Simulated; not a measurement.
# La3Ga3Au3, PBE: a self-consistent calculation at fixed positions

Program: an electronic-structure code (development build), plane waves with its own PAW datasets. The cell is a known structure type with other elements put in, at an estimated volume. It was generated, and needn't be a real material.

## Input

Lengths are in Å, energies in eV and positions fractional. Keys for the starting density, mixing and convergence are left out.

```yaml
crystal:
  lattice:
    - [3.833768, 6.64028, 0.0]
    - [-3.833768, 6.64028, 0.0]
    - [0.0, 0.0, 3.892627]
  atoms:
    - { symbol: La, position: [0.585, 0.415, 0.5] }
    - { symbol: La, position: [0.415, 0.0, 0.5] }
    - { symbol: La, position: [0.0, 0.585, 0.5] }
    - { symbol: Ga, position: [0.245, 0.755, 0.0] }
    - { symbol: Ga, position: [0.755, 0.0, 0.0] }
    - { symbol: Ga, position: [0.0, 0.245, 0.0] }
    - { symbol: Au, position: [0.0, 0.0, 0.5] }
    - { symbol: Au, position: [0.3333, 0.3334, 0.0] }
    - { symbol: Au, position: [0.6667, 0.6666, 0.0] }
kpoints:
  mp_grid: { grid: [3, 3, 5], shift: [0.0, 0.0, 0.0] }
magnetization:
  spin_polarized: false
scf:
  occupations: { method: gaussian, width: 0.09 }
  lower_state_search: "off"
hamiltonian:
  pseudopotentials: { kind: paw }
  xc: pbe
basis:
  ecutwfc: 420
```

## Result

- Free energy: -69553.7058 eV per cell, -7728.1895 eV per atom (its zero depends on the PAW datasets)
- Energy extrapolated to zero smearing: -69553.6984 eV per cell
- Valence electrons: 129
- k-points at the start of the run: 12
- Spin: not polarised

Electrons near each atom are the smooth valence density's integral over a sphere (radii in Å: La 1.40, Ga 1.40, Au 1.40). The spheres may overlap, only waves up to 11 Å⁻¹ are summed, and the values aren't ionic charges.

| Atom | Electrons |
|---|---|
| La 1 | 8.29 |
| La 2 | 8.29 |
| La 3 | 8.29 |
| Ga 4 | 11.95 |
| Ga 5 | 11.96 |
| Ga 6 | 11.95 |
| Au 7 | 18.02 |
| Au 8 | 18.02 |
| Au 9 | 18.02 |

Long-wave Fourier components of the smooth valence density, as the integral over the cell of the density times exp(-iG·r), in electrons:

| h k l | d, Å | Re | Im |
|---|---|---|---|
| 0 1 0 | 6.640 | 6.36 | 0.00 |
| 1 1 0 | 6.640 | 6.38 | 0.00 |
| 1 0 0 | 6.640 | 6.38 | 0.00 |
| 0 0 1 | 3.893 | 27.6 | 0.00 |
| 1 2 0 | 3.834 | 25.4 | 9.06 |
| 1 -1 0 | 3.834 | 25.4 | 9.06 |
| 2 1 0 | 3.834 | 25.4 | -9.06 |
| 0 1 1 | 3.358 | -12.0 | 0.00 |
| 0 1 -1 | 3.358 | -12.0 | 0.00 |
| 1 0 1 | 3.358 | -12.0 | 0.00 |
| 1 0 -1 | 3.358 | -12.0 | 0.00 |
| 1 1 1 | 3.358 | -12.0 | 0.00 |
| 1 1 -1 | 3.358 | -12.0 | 0.00 |
| 0 2 0 | 3.320 | -0.37 | 0.00 |

This state isn't known to be the ground state.
